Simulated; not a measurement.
# B2O6Ba2Na2, PBE: a self-consistent calculation at fixed positions

Program: an electronic-structure code (development build), plane waves with its own PAW datasets. The cell is strained, with displaced atoms. It was generated, and needn't be a real material.

## Input

Lengths are in Å, energies in eV and positions fractional. Keys for the starting density, mixing and convergence are left out.

```yaml
crystal:
  lattice:
    - [4.764119, 2.789261, -0.025597]
    - [4.777083, -2.811549, 0.002783]
    - [0.972911, 0.028881, -6.25086]
  atoms:
    - { symbol: B, position: [0.816388, 0.85506, 0.745522] }
    - { symbol: B, position: [0.199982, 0.1513, 0.247486] }
    - { symbol: O, position: [0.690599, 0.717475, 0.691443] }
    - { symbol: O, position: [0.302158, 0.321615, 0.313381] }
    - { symbol: Ba, position: [0.159633, 0.111004, 0.770348] }
    - { symbol: Ba, position: [0.850293, 0.877239, 0.232747] }
    - { symbol: O, position: [0.697067, 0.08471, 0.801448] }
    - { symbol: O, position: [0.899522, 0.32699, 0.210751] }
    - { symbol: O, position: [0.315848, 0.869696, 0.232249] }
    - { symbol: O, position: [0.13259, 0.661379, 0.820876] }
    - { symbol: Na, position: [0.492059, 0.54596, 0.002677] }
    - { symbol: Na, position: [0.503408, 0.510234, 0.475828] }
kpoints:
  mp_grid: { grid: [4, 4, 3], shift: [0.0, 0.0, 0.5] }
magnetization:
  spin_polarized: false
scf:
  occupations: { method: fermi_dirac }
  lower_state_search: "off"
hamiltonian:
  pseudopotentials: { kind: paw }
  xc: pbe
basis:
  ecutwfc: 420
```

## Result

- Free energy: -18600.8976 eV per cell, -1550.0748 eV per atom (its zero depends on the PAW datasets)
- Energy extrapolated to zero smearing: -18600.8976 eV per cell
- Valence electrons: 80
- k-points at the start of the run: 26
- Spin: not polarised

Electrons near each atom are the smooth valence density's integral over a sphere (radii in Å: B 1.15, O 0.95, Ba 1.40, Na 1.40). The spheres may overlap, only waves up to 11 Å⁻¹ are summed, and the values aren't ionic charges.

| Atom | Electrons |
|---|---|
| B 1 | 5.75 |
| B 2 | 4.74 |
| O 3 | 5.86 |
| O 4 | 5.77 |
| Ba 5 | 7.42 |
| Ba 6 | 7.42 |
| O 7 | 6.04 |
| O 8 | 5.75 |
| O 9 | 5.86 |
| O 10 | 5.67 |
| Na 11 | 8.50 |
| Na 12 | 8.41 |

Long-wave Fourier components of the smooth valence density, as its integral over the cell times exp(-iG·r), in electrons:

| h k l | d, Å | Re | Im |
|---|---|---|---|
| 0 0 1 | 6.248 | 3.92 | -1.95 |
| 0 1 0 | 4.828 | -4.12 | 4.51 |
| 1 0 0 | 4.802 | -6.62 | -1.27 |
| 1 1 0 | 4.712 | 8.40 | -1.23 |
| 1 1 1 | 4.081 | -1.51 | -1.81 |
| 1 0 1 | 3.981 | -2.73 | 0.03 |
| 0 1 1 | 3.959 | -4.63 | 5.11 |
| 0 1 -1 | 3.695 | 9.44 | -1.28 |
| 1 0 -1 | 3.655 | 10.4 | -0.84 |
| 1 1 -1 | 3.508 | 10.4 | 2.44 |
| 0 0 2 | 3.124 | -18.9 | 5.29 |
| 1 1 2 | 2.814 | 4.49 | 1.85 |
| 1 -1 0 | 2.800 | 13.3 | 5.82 |
| 1 2 0 | 2.747 | -12.4 | 4.59 |

This state isn't known to be the ground state.
